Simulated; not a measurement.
# Cu2Si2Sm2, r2SCAN: a self-consistent calculation at fixed positions

Program: an electronic-structure code (development build), plane waves with its own PAW datasets. The cell is strained, with displaced atoms. It was generated, and needn't be a real material.

## Input

Lengths are in Å, energies in eV and positions fractional. Keys for the starting density, mixing and convergence are left out.

```yaml
crystal:
  lattice:
    - [4.066256, -0.006543, 0.051087]
    - [-2.038794, 3.646169, -0.052151]
    - [0.093617, -0.0563, 7.467182]
  atoms:
    - { symbol: Cu, position: [0.380202, 0.69369, 0.241475] }
    - { symbol: Cu, position: [0.627396, 0.241802, 0.779472] }
    - { symbol: Si, position: [0.320913, 0.64995, 0.772787] }
    - { symbol: Si, position: [0.598053, 0.301507, 0.231244] }
    - { symbol: Sm, position: [0.05216, 0.043771, 0.031831] }
    - { symbol: Sm, position: [0.014621, 0.987868, 0.52873] }
kpoints:
  mp_grid: { grid: [5, 5, 3], shift: [0.0, 0.0, 0.0] }
magnetization:
  spin_polarized: false
scf:
  occupations: { method: methfessel_paxton, width: 0.0118 }
hamiltonian:
  pseudopotentials: { kind: paw }
  xc: r2scan
basis:
  ecutwfc: 500
```

## Result

- Free energy: -31048.5959 eV per cell, -5174.7660 eV per atom (its zero depends on the PAW datasets)
- Energy extrapolated to zero smearing: -31048.5959 eV per cell
- Valence electrons: 78
- k-points at the start of the run: 38
- Spin: not polarised

Electrons near each atom are the smooth valence density's integral over a sphere (radii in Å: Cu 1.40, Si 1.40, Sm 1.40). The spheres may overlap, only waves up to 11 Å⁻¹ are summed, and the values aren't ionic charges.

| Atom | Electrons |
|---|---|
| Cu 1 | 18.96 |
| Cu 2 | 18.93 |
| Si 3 | 3.63 |
| Si 4 | 3.78 |
| Sm 5 | 13.92 |
| Sm 6 | 13.71 |

Long-wave Fourier components of the smooth valence density, as the integral over the cell of the density times exp(-iG·r), in electrons:

| h k l | d, Å | Re | Im |
|---|---|---|---|
| 0 0 1 | 7.465 | 5.17 | -0.57 |
| 0 0 2 | 3.732 | -14.8 | -3.72 |
| 0 1 0 | 3.643 | 13.9 | -3.26 |
| 1 -1 0 | 3.554 | 0.84 | 1.76 |
| 1 0 0 | 3.546 | -4.94 | -4.28 |
| 0 1 -1 | 3.293 | -26.6 | -10.8 |
| 0 1 1 | 3.255 | 25.2 | 0.26 |
| 1 -1 1 | 3.246 | 18.8 | -5.86 |
| 1 0 1 | 3.221 | -22.6 | 0.40 |
| 1 0 -1 | 3.185 | 16.1 | -1.81 |
| 1 -1 -1 | 3.174 | -23.6 | 5.68 |
| 0 1 -2 | 2.626 | 12.8 | 3.54 |
| 1 -1 2 | 2.612 | 32.6 | -14.3 |
| 1 0 2 | 2.590 | 27.3 | -9.99 |

This state isn't known to be the ground state. Spin polarisation was switched off, and a magnetic state may lie much lower.
